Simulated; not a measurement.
# GdRu2Ge2, r2SCAN: a self-consistent calculation at fixed positions

Program: an electronic-structure code (development build), plane waves with its own PAW datasets. The cell is a slab in vacuum. It was generated, and needn't be a real material.

## Input

Lengths are in Å, energies in eV and positions fractional. Keys for the starting density, mixing and convergence are left out.

```yaml
crystal:
  lattice:
    - [4.303634, 0.0, 0.0]
    - [0.007151, 4.304571, 0.0]
    - [0.0, 0.0, 20.69707057]
  atoms:
    - { symbol: Gd, position: [0.274568, 0.360107, 0.53068643] }
    - { symbol: Ru, position: [0.767242, 0.319055, 0.41068614] }
    - { symbol: Ru, position: [0.31451, 0.750528, 0.41256065] }
    - { symbol: Ge, position: [0.785772, 0.820925, 0.58931386] }
    - { symbol: Ge, position: [0.820232, 0.833078, 0.4656392] }
kpoints:
  mp_grid: { grid: [4, 4, 1], shift: [0.0, 0.0, 0.0] }
magnetization:
  spin_polarized: false
scf:
  occupations: { method: fermi_dirac }
hamiltonian:
  pseudopotentials: { kind: paw }
  xc: r2scan
efield:
  axis: 3
  dipole_correction: true
basis:
  ecutwfc: 500
```

## Result

- Free energy: -29722.0974 eV per cell, -5944.4195 eV per atom (its zero depends on the PAW datasets)
- Energy extrapolated to zero smearing: -29721.9112 eV per cell
- Valence electrons: 78
- k-points at the start of the run: 10
- Spin: not polarised

Electrons near each atom are the smooth valence density's integral over a sphere (radii in Å: Gd 1.40, Ru 1.40, Ge 1.40). The spheres may overlap, only waves up to 11 Å⁻¹ are summed, and the values aren't ionic charges.

| Atom | Electrons |
|---|---|
| Gd 1 | 15.74 |
| Ru 2 | 14.97 |
| Ru 3 | 15.00 |
| Ge 4 | 12.71 |
| Ge 5 | 13.46 |

Long-wave Fourier components of the smooth valence density, as its integral over the cell times exp(-iG·r), in electrons:

| h k l | d, Å | Re | Im |
|---|---|---|---|
| 0 0 1 | 20.697 | -69.6 | -8.87 |
| 0 0 2 | 10.348 | 47.3 | 14.5 |
| 0 0 3 | 6.899 | -19.4 | -15.1 |
| 0 0 4 | 5.174 | -5.25 | 11.0 |
| 0 1 0 | 4.305 | -3.07 | 11.1 |
| 1 0 0 | 4.304 | 1.84 | 9.23 |
| 0 1 1 | 4.214 | 2.01 | -6.84 |
| 0 1 -1 | 4.214 | 3.89 | -11.9 |
| 1 0 1 | 4.213 | -2.52 | -5.56 |
| 1 0 -1 | 4.213 | -1.26 | -9.02 |
| 0 0 5 | 4.139 | 20.3 | -4.42 |
| 0 1 2 | 3.974 | -2.19 | 1.28 |
| 0 1 -2 | 3.974 | -3.14 | 8.13 |
| 1 0 2 | 3.974 | 1.92 | -0.27 |

This state isn't known to be the ground state.
